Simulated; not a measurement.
# Ag4Hg2S4, r2SCAN: a self-consistent calculation at fixed positions

Program: an electronic-structure code (development build), plane waves with its own PAW datasets. The cell is strained, with displaced atoms. It was generated, and needn't be a real material.

## Input

Lengths are in Å, energies in eV and positions fractional. Keys for the starting density, mixing and convergence are left out.

```yaml
crystal:
  lattice:
    - [4.05936, 0.042184, -0.063146]
    - [0.083598, 8.611473, -0.041288]
    - [-2.045225, -0.052672, 6.4718]
  atoms:
    - { symbol: Ag, position: [0.718348, 0.137846, 0.414003] }
    - { symbol: Ag, position: [0.422397, 0.653846, 0.117237] }
    - { symbol: Ag, position: [0.333718, 0.869981, 0.587743] }
    - { symbol: Ag, position: [0.704307, 0.40374, 0.92432] }
    - { symbol: Hg, position: [0.035473, 0.984033, 0.981678] }
    - { symbol: Hg, position: [0.884418, 0.527538, 0.481819] }
    - { symbol: S, position: [0.188777, 0.378637, 0.241346] }
    - { symbol: S, position: [0.751996, 0.860877, 0.22765] }
    - { symbol: S, position: [0.758145, 0.643832, 0.792173] }
    - { symbol: S, position: [0.365017, 0.131876, 0.779202] }
kpoints:
  mp_grid: { grid: [5, 2, 3], shift: [0.5, 0.0, 0.5] }
magnetization:
  spin_polarized: false
scf:
  occupations: { method: cold, width: 0.105 }
  lower_state_search: "off"
hamiltonian:
  pseudopotentials: { kind: paw }
  xc: r2scan
basis:
  ecutwfc: 500
```

## Result

- Free energy: -61694.4262 eV per cell, -6169.4426 eV per atom (its zero depends on the PAW datasets)
- Energy extrapolated to zero smearing: -61694.4262 eV per cell
- Valence electrons: 140
- k-points at the start of the run: 16
- Spin: not polarised

Electrons near each atom are the smooth valence density's integral over a sphere (radii in Å: Ag 1.40, Hg 1.40, S 1.32). The spheres may overlap, only waves up to 11 Å⁻¹ are summed, and the values aren't ionic charges.

| Atom | Electrons |
|---|---|
| Ag 1 | 17.80 |
| Ag 2 | 18.13 |
| Ag 3 | 17.91 |
| Ag 4 | 18.12 |
| Hg 5 | 18.47 |
| Hg 6 | 18.50 |
| S 7 | 5.21 |
| S 8 | 5.39 |
| S 9 | 5.33 |
| S 10 | 5.20 |

Long-wave Fourier components of the smooth valence density, as its integral over the cell times exp(-iG·r), in electrons:

| h k l | d, Å | Re | Im |
|---|---|---|---|
| 0 1 0 | 8.610 | -0.99 | 9.73 |
| 0 0 1 | 6.439 | 1.84 | -3.68 |
| 0 1 -1 | 5.180 | -5.30 | -3.35 |
| 0 1 1 | 5.133 | -3.43 | 6.65 |
| 0 2 0 | 4.305 | 24.7 | -1.96 |
| 1 0 -1 | 3.891 | -5.44 | -7.50 |
| 1 0 0 | 3.851 | -2.68 | 16.5 |
| 0 2 -1 | 3.594 | 20.8 | 2.88 |
| 1 1 -1 | 3.575 | 14.8 | -2.03 |
| 0 2 1 | 3.563 | -13.5 | 14.4 |
| 1 1 0 | 3.537 | 26.4 | -25.2 |
| 1 -1 -1 | 3.517 | 12.1 | 3.52 |
| 1 -1 0 | 3.495 | -17.4 | -11.4 |
| 0 0 2 | 3.220 | 35.9 | 4.88 |

This state isn't known to be the ground state.
